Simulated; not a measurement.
# Pd3Gd, r2SCAN: a self-consistent calculation at fixed positions

Program: an electronic-structure code (development build), plane waves with its own PAW datasets. The cell matches entry 1522422 of the Crystallography Open Database, at 0.963 times its volume per atom.

## Input

Lengths are in Å, energies in eV and positions fractional. Keys for the starting density, mixing and convergence are left out.

```yaml
crystal:
  lattice:
    - [4.02930175, 0.0, 0.0]
    - [0.0, 4.02930175, 0.0]
    - [0.0, 0.0, 4.02930175]
  atoms:
    - { symbol: Pd, position: [0.0, 0.5, 0.5] }
    - { symbol: Pd, position: [0.5, 0.0, 0.5] }
    - { symbol: Pd, position: [0.5, 0.5, 0.0] }
    - { symbol: Gd, position: [0.0, 0.0, 0.0] }
kpoints:
  mp_grid: { grid: [5, 5, 5], shift: [0.5, 0.5, 0.5] }
magnetization:
  spin_polarized: false
scf:
  occupations: { method: fermi_dirac, width: 0.0221 }
  lower_state_search: standard
hamiltonian:
  pseudopotentials: { kind: paw }
  xc: r2scan
basis:
  ecutwfc: 500
```

## Result

- Free energy: -30298.2216 eV per cell, -7574.5554 eV per atom (its zero depends on the PAW datasets)
- Energy extrapolated to zero smearing: -30298.2131 eV per cell
- Valence electrons: 72
- k-points at the start of the run: 63 (the crystal's symmetry wasn't imposed)
- Spin: not polarised

Electrons near each atom are the smooth valence density's integral over a sphere (radii in Å: Pd 1.40, Gd 1.40). The spheres may overlap, only waves up to 11 Å⁻¹ are summed, and the values aren't ionic charges.

| Atom | Electrons |
|---|---|
| Pd 1 | 17.48 |
| Pd 2 | 17.48 |
| Pd 3 | 17.48 |
| Gd 4 | 16.10 |

Long-wave Fourier components of the smooth valence density, as its integral over the cell times exp(-iG·r), in electrons:

| h k l | d, Å | Re | Im |
|---|---|---|---|
| 0 0 1 | 4.029 | -1.11 | 0.00 |
| 0 1 0 | 4.029 | -1.11 | 0.00 |
| 1 0 0 | 4.029 | -1.11 | 0.00 |
| 0 1 1 | 2.849 | -1.17 | 0.00 |
| 0 1 -1 | 2.849 | -1.17 | 0.00 |
| 1 0 1 | 2.849 | -1.17 | 0.00 |
| 1 0 -1 | 2.849 | -1.17 | 0.00 |
| 1 1 0 | 2.849 | -1.17 | 0.00 |
| 1 -1 0 | 2.849 | -1.17 | 0.00 |
| 1 1 1 | 2.326 | 35.4 | 0.00 |
| 1 1 -1 | 2.326 | 35.4 | 0.00 |
| 1 -1 1 | 2.326 | 35.4 | 0.00 |
| 1 -1 -1 | 2.326 | 35.4 | 0.00 |
| 0 0 2 | 2.015 | 29.1 | 0.00 |

This state isn't known to be the ground state.
